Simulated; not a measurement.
# KAsF6O, r2SCAN: a self-consistent calculation at fixed positions

Program: an electronic-structure code (development build), plane waves with its own PAW datasets. The cell is a crystal's, with a point defect. It was generated, and needn't be a real material.

## Input

Lengths are in Å, energies in eV and positions fractional. Keys for the starting density, mixing and convergence are left out.

```yaml
crystal:
  lattice:
    - [3.675496, 2.211504, 2.427389]
    - [-3.795428, 2.216008, 2.605176]
    - [-0.056065, -4.409459, 2.500479]
  atoms:
    - { symbol: K, position: [0.496968, 0.50546, 0.503156] }
    - { symbol: As, position: [0.002528, 0.003527, 0.009251] }
    - { symbol: F, position: [0.263253, 0.227546, 0.919117] }
    - { symbol: F, position: [0.920276, 0.263745, 0.223156] }
    - { symbol: F, position: [0.229767, 0.922367, 0.267888] }
    - { symbol: F, position: [0.728982, 0.77045, 0.069737] }
    - { symbol: F, position: [0.07978, 0.741844, 0.775038] }
    - { symbol: F, position: [0.785298, 0.082011, 0.736624] }
    - { symbol: O, position: [0.904153, 0.097333, 0.438036] }
kpoints:
  mp_grid: { grid: [4, 4, 4], shift: [0.0, 0.0, 0.5] }
magnetization:
  spin_polarized: false
scf:
  occupations: { method: fermi_dirac }
  lower_state_search: "off"
hamiltonian:
  pseudopotentials: { kind: paw }
  xc: r2scan
basis:
  ecutwfc: 500
```

## Result

- Free energy: -11828.1546 eV per cell, -1314.2394 eV per atom (its zero depends on the PAW datasets)
- Energy extrapolated to zero smearing: -11828.1546 eV per cell
- Valence electrons: 72
- k-points at the start of the run: 32
- Spin: not polarised

Electrons near each atom are the smooth valence density's integral over a sphere (radii in Å: K 1.40, As 1.40, F 0.96, O 0.95). The spheres may overlap, only waves up to 11 Å⁻¹ are summed, and the values aren't ionic charges.

| Atom | Electrons |
|---|---|
| K 1 | 7.77 |
| As 2 | 17.13 |
| F 3 | 6.77 |
| F 4 | 6.89 |
| F 5 | 6.81 |
| F 6 | 6.76 |
| F 7 | 6.76 |
| F 8 | 6.83 |
| O 9 | 5.64 |

Long-wave Fourier components of the smooth valence density, as its integral over the cell times exp(-iG·r), in electrons:

| h k l | d, Å | Re | Im |
|---|---|---|---|
| 0 1 0 | 5.031 | 21.9 | -3.08 |
| 0 0 1 | 4.960 | 12.5 | -2.03 |
| 1 0 0 | 4.828 | 21.6 | 2.46 |
| 0 1 -1 | 3.802 | 15.0 | 4.49 |
| 1 0 -1 | 3.799 | 13.0 | -0.83 |
| 1 -1 0 | 3.732 | 19.9 | 5.03 |
| 0 1 1 | 3.313 | 10.9 | 0.18 |
| 1 1 0 | 3.279 | 20.5 | -1.27 |
| 1 0 1 | 3.198 | 12.6 | -3.40 |
| 1 1 -1 | 3.037 | 8.81 | 1.31 |
| 1 -1 -1 | 3.027 | 10.6 | -3.32 |
| 1 -1 1 | 2.940 | 13.3 | -3.83 |
| 0 2 0 | 2.516 | 0.25 | -4.12 |
| 1 1 1 | 2.509 | -23.7 | -1.84 |

This state isn't known to be the ground state.
